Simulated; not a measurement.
# K2NaF6Mo, a composed functional: a self-consistent calculation at fixed positions

Program: an electronic-structure code (development build), plane waves with its own PAW datasets. The cell is a slab in vacuum. It was generated, and needn't be a real material.

## Input

Lengths are in Å, energies in eV and positions fractional. Keys for the starting density, mixing and convergence are left out.

```yaml
crystal:
  lattice:
    - [5.967074, 0.0, 0.0]
    - [3.141629, -5.115359, 0.0]
    - [0.0, 0.0, 17.697979]
  atoms:
    - { symbol: K, position: [0.550062, 0.576423, 0.253905] }
    - { symbol: K, position: [0.894516, 0.858021, 0.108544] }
    - { symbol: Na, position: [0.555134, 0.54824, 0.038563] }
    - { symbol: F, position: [0.122198, 0.540727, 0.237432] }
    - { symbol: F, position: [0.402832, 0.373146, 0.102465] }
    - { symbol: F, position: [0.394708, 0.908842, 0.113252] }
    - { symbol: F, position: [0.124676, 0.080734, 0.231714] }
    - { symbol: F, position: [0.584161, 0.069727, 0.254941] }
    - { symbol: F, position: [0.935955, 0.390896, 0.111935] }
    - { symbol: Mo, position: [0.266974, 0.202654, 0.180628] }
kpoints:
  mp_grid: { grid: [4, 4, 1], shift: [0.5, 0.5, 0.0] }
magnetization:
  spin_polarized: false
scf:
  occupations: { method: cold, width: 0.1506 }
  lower_state_search: "off"
hamiltonian:
  pseudopotentials: { kind: paw }
  xc: { exchange: r2scan, correlation: pbesol }
basis:
  ecutwfc: 500
```

## Result

- Free energy: -14430.7753 eV per cell, -1443.0775 eV per atom (its zero depends on the PAW datasets)
- Energy extrapolated to zero smearing: -14430.7747 eV per cell
- Valence electrons: 83
- k-points at the start of the run: 8
- Spin: not polarised

Electrons near each atom are the smooth valence density's integral over a sphere (radii in Å: K 1.40, Na 1.40, F 0.96, Mo 1.40). The spheres may overlap, only waves up to 11 Å⁻¹ are summed, and the values aren't ionic charges.

| Atom | Electrons |
|---|---|
| K 1 | 7.80 |
| K 2 | 7.82 |
| Na 3 | 8.36 |
| F 4 | 6.76 |
| F 5 | 6.77 |
| F 6 | 6.82 |
| F 7 | 6.96 |
| F 8 | 6.73 |
| F 9 | 6.76 |
| Mo 10 | 13.82 |

Long-wave Fourier components of the smooth valence density, as the integral over the cell of the density times exp(-iG·r), in electrons:

| h k l | d, Å | Re | Im |
|---|---|---|---|
| 0 0 1 | 17.698 | 38.3 | -62.9 |
| 0 0 2 | 8.849 | -23.6 | -43.8 |
| 0 0 3 | 5.899 | -20.7 | 0.26 |
| 1 1 0 | 5.223 | -9.31 | -5.33 |
| 0 1 0 | 5.115 | -4.88 | -9.05 |
| 1 0 0 | 5.085 | -10.4 | -12.7 |
| 1 1 1 | 5.010 | -4.11 | 7.04 |
| 1 1 -1 | 5.010 | 0.83 | -15.8 |
| 0 1 1 | 4.914 | -15.3 | -2.89 |
| 0 1 -1 | 4.914 | 3.78 | -1.93 |
| 1 0 1 | 4.887 | -18.7 | 1.23 |
| 1 0 -1 | 4.887 | 7.39 | -8.80 |
| 1 1 2 | 4.498 | 8.49 | 7.18 |
| 1 1 -2 | 4.498 | 15.4 | -10.7 |

This state isn't known to be the ground state.
